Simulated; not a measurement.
# V6Sb2, r2SCAN: a self-consistent calculation at fixed positions

Program: an electronic-structure code (development build), plane waves with its own PAW datasets. The cell is disordered. It was generated, and needn't be a real material.

## Input

Lengths are in Å, energies in eV and positions fractional. Keys for the starting density, mixing and convergence are left out.

```yaml
crystal:
  lattice:
    - [5.970198, -0.829631, -0.489188]
    - [-0.62306, 4.731344, -0.42735]
    - [-1.083943, -0.220764, 4.963897]
  atoms:
    - { symbol: V, position: [0.971748, 0.246534, 0.368471] }
    - { symbol: V, position: [0.565861, 0.029673, 0.463156] }
    - { symbol: V, position: [0.724362, 0.694507, 0.163193] }
    - { symbol: V, position: [0.368641, 0.297839, 0.777826] }
    - { symbol: V, position: [0.81417, 0.565479, 0.69388] }
    - { symbol: V, position: [0.212415, 0.621432, 0.102509] }
    - { symbol: Sb, position: [0.954408, 0.108583, 0.865777] }
    - { symbol: Sb, position: [0.242589, 0.744321, 0.638116] }
kpoints:
  mp_grid: { grid: [3, 4, 4], shift: [0.0, 0.0, 0.0] }
magnetization:
  spin_polarized: false
scf:
  occupations: { method: methfessel_paxton, width: 0.1175 }
  lower_state_search: "off"
hamiltonian:
  pseudopotentials: { kind: paw }
  xc: r2scan
basis:
  ecutwfc: 500
```

## Result

- Free energy: -30494.8551 eV per cell, -3811.8569 eV per atom (its zero depends on the PAW datasets)
- Energy extrapolated to zero smearing: -30494.8551 eV per cell
- Valence electrons: 108
- k-points at the start of the run: 26
- Spin: not polarised

Electrons near each atom are the smooth valence density's integral over a sphere (radii in Å: V 1.40, Sb 1.40). The spheres may overlap, only waves up to 11 Å⁻¹ are summed, and the values aren't ionic charges.

| Atom | Electrons |
|---|---|
| V 1 | 12.51 |
| V 2 | 12.40 |
| V 3 | 12.09 |
| V 4 | 12.46 |
| V 5 | 12.52 |
| V 6 | 12.45 |
| Sb 7 | 13.67 |
| Sb 8 | 13.70 |

Long-wave Fourier components of the smooth valence density, as its integral over the cell times exp(-iG·r), in electrons:

| h k l | d, Å | Re | Im |
|---|---|---|---|
| 1 0 0 | 5.533 | 11.0 | -0.21 |
| 0 0 1 | 4.790 | -5.21 | 12.6 |
| 0 1 0 | 4.548 | -4.92 | 3.02 |
| 1 0 -1 | 4.388 | -2.12 | -3.31 |
| 1 -1 0 | 4.181 | -5.67 | 10.6 |
| 0 1 -1 | 3.661 | -14.9 | 4.93 |
| 1 -1 -1 | 3.264 | 4.21 | -1.92 |
| 1 0 1 | 3.154 | 14.4 | -2.99 |
| 1 1 0 | 3.089 | -1.51 | -1.51 |
| 1 1 -1 | 3.060 | 10.2 | -2.05 |
| 1 -1 1 | 3.046 | 32.2 | 7.21 |
| 0 1 1 | 3.025 | -1.68 | 3.24 |
| 2 0 -1 | 2.821 | 11.9 | 5.52 |
| 2 0 0 | 2.767 | -9.14 | 8.13 |

This state isn't known to be the ground state.
